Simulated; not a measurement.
# Ba2H2Cl2, HSE06: a self-consistent calculation at fixed positions

Program: an electronic-structure code (development build), plane waves with its own PAW datasets. The cell matches entry 9009159 of the Crystallography Open Database, at 0.988 times its volume per atom.

## Input

Lengths are in Å, energies in eV and positions fractional. Keys for the starting density, mixing and convergence are left out.

```yaml
crystal:
  lattice:
    - [4.39039739, 0.0, 0.0]
    - [0.0, 4.39039739, 0.0]
    - [0.0, 0.0, 7.17324002]
  atoms:
    - { symbol: Ba, position: [0.0, 0.5, 0.215] }
    - { symbol: Ba, position: [0.5, 0.0, 0.785] }
    - { symbol: H, position: [0.0, 0.0, 0.0] }
    - { symbol: H, position: [0.5, 0.5, 0.0] }
    - { symbol: Cl, position: [0.0, 0.5, 0.65] }
    - { symbol: Cl, position: [0.5, 0.0, 0.35] }
kpoints:
  mp_grid: { grid: [3, 3, 2], shift: [0, 0, 0] }
magnetization:
  spin_polarized: false
scf:
  occupations: { method: fermi_dirac }
hamiltonian:
  pseudopotentials: { kind: paw }
  xc: hse06
basis:
  ecutwfc: 420
```

## Result

The hybrid ran on the mesh above. Its free energy and density were then corrected to a 4×4×3 mesh, by adding the change that a PBE run showed between the two meshes.

- Free energy: -14110.9592 eV per cell, -2351.8265 eV per atom (its zero depends on the PAW datasets)
- Valence electrons: 36
- k-points at the start of the run: 6
- Spin: not polarised

Electrons near each atom are the smooth valence density's integral over a sphere (radii in Å: Ba 1.40, H 0.66, Cl 1.28). The spheres may overlap, only waves up to 11 Å⁻¹ are summed, and the values aren't ionic charges.

| Atom | Electrons |
|---|---|
| Ba 1 | 7.33 |
| Ba 2 | 7.33 |
| H 3 | 0.64 |
| H 4 | 0.64 |
| Cl 5 | 6.26 |
| Cl 6 | 6.26 |

Long-wave Fourier components of the smooth valence density, as its integral over the cell times exp(-iG·r), in electrons:

| h k l | d, Å | Re | Im |
|---|---|---|---|
| 0 0 1 | 7.173 | -1.79 | 0.00 |
| 0 1 1 | 3.745 | 0.00 | 1.94 |
| 0 1 -1 | 3.745 | 0.00 | -1.94 |
| 1 0 1 | 3.745 | 0.00 | -1.94 |
| 1 0 -1 | 3.745 | 0.00 | 1.94 |
| 0 0 2 | 3.587 | -9.00 | 0.00 |
| 1 1 0 | 3.104 | -13.1 | 0.00 |
| 1 -1 0 | 3.104 | -13.1 | 0.00 |
| 1 1 1 | 2.849 | 4.17 | 0.00 |
| 1 1 -1 | 2.849 | 4.17 | 0.00 |
| 1 -1 1 | 2.849 | 4.17 | 0.00 |
| 1 -1 -1 | 2.849 | 4.17 | 0.00 |
| 0 1 2 | 2.778 | 0.00 | 8.47 |
| 0 1 -2 | 2.778 | 0.00 | -8.47 |

This state isn't known to be the ground state.
